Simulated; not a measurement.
# Lu2V2O8, a composed functional: a self-consistent calculation at fixed positions

Program: an electronic-structure code (development build), plane waves with its own PAW datasets. The cell matches entry 9013523 of the Crystallography Open Database, at 0.974 times its volume per atom.

## Input

Lengths are in Å, energies in eV and positions fractional. Keys for the starting density, mixing and convergence are left out.

```yaml
crystal:
  lattice:
    - [-3.4865901, 3.4865901, 3.10506772]
    - [3.4865901, -3.4865901, 3.10506772]
    - [3.4865901, 3.4865901, -3.10506772]
  atoms:
    - { symbol: Lu, position: [0.875, 0.125, 0.75] }
    - { symbol: Lu, position: [0.125, 0.875, 0.25] }
    - { symbol: V, position: [0.625, 0.375, 0.25] }
    - { symbol: V, position: [0.375, 0.625, 0.75] }
    - { symbol: O, position: [0.6449, 0.2076, 0.4373] }
    - { symbol: O, position: [0.2076, 0.2703, 0.5627] }
    - { symbol: O, position: [0.2703, 0.2076, 0.0627] }
    - { symbol: O, position: [0.2076, 0.6449, 0.9373] }
    - { symbol: O, position: [0.3551, 0.7924, 0.5627] }
    - { symbol: O, position: [0.7924, 0.3551, 0.0627] }
    - { symbol: O, position: [0.7297, 0.7924, 0.9373] }
    - { symbol: O, position: [0.7924, 0.7297, 0.4373] }
kpoints:
  mp_grid: { grid: [4, 4, 4], shift: [0.5, 0.5, 0.5] }
magnetization:
  spin_polarized: false
scf:
  occupations: { method: methfessel_paxton, width: 0.1064 }
  lower_state_search: "off"
hamiltonian:
  pseudopotentials: { kind: paw }
  xc: { exchange: r2scan, correlation: pbesol }
basis:
  ecutwfc: 500
```

## Result

- Free energy: -39930.1437 eV per cell, -3327.5120 eV per atom (its zero depends on the PAW datasets)
- Energy extrapolated to zero smearing: -39930.1437 eV per cell
- Valence electrons: 124
- k-points at the start of the run: 11
- Spin: not polarised

Electrons near each atom are the smooth valence density's integral over a sphere (radii in Å: Lu 1.40, V 1.40, O 0.95). The spheres may overlap, only waves up to 11 Å⁻¹ are summed, and the values aren't ionic charges.

| Atom | Electrons |
|---|---|
| Lu 1 | 22.90 |
| Lu 2 | 22.90 |
| V 3 | 15.44 |
| V 4 | 15.44 |
| O 5 | 5.84 |
| O 6 | 5.84 |
| O 7 | 5.84 |
| O 8 | 5.84 |
| O 9 | 5.84 |
| O 10 | 5.84 |
| O 11 | 5.84 |
| O 12 | 5.84 |

Long-wave Fourier components of the smooth valence density, as its integral over the cell times exp(-iG·r), in electrons:

| h k l | d, Å | Re | Im |
|---|---|---|---|
| 0 1 0 | 4.638 | 12.4 | 0.00 |
| 0 1 -1 | 4.638 | -12.4 | 0.00 |
| 1 0 0 | 4.638 | 12.4 | 0.00 |
| 1 0 -1 | 4.638 | 12.4 | 0.00 |
| 1 -1 1 | 3.487 | -60.6 | 0.00 |
| 1 -1 -1 | 3.487 | 60.6 | 0.00 |
| 0 1 1 | 2.787 | 2.76 | 0.00 |
| 0 1 -2 | 2.787 | -2.76 | 0.00 |
| 1 0 1 | 2.787 | -2.76 | 0.00 |
| 1 0 -2 | 2.787 | -2.76 | 0.00 |
| 1 -2 0 | 2.787 | -2.76 | 0.00 |
| 1 -2 1 | 2.787 | -2.76 | 0.00 |
| 2 -1 0 | 2.787 | -2.76 | 0.00 |
| 2 -1 -1 | 2.787 | 2.76 | 0.00 |

This state isn't known to be the ground state.
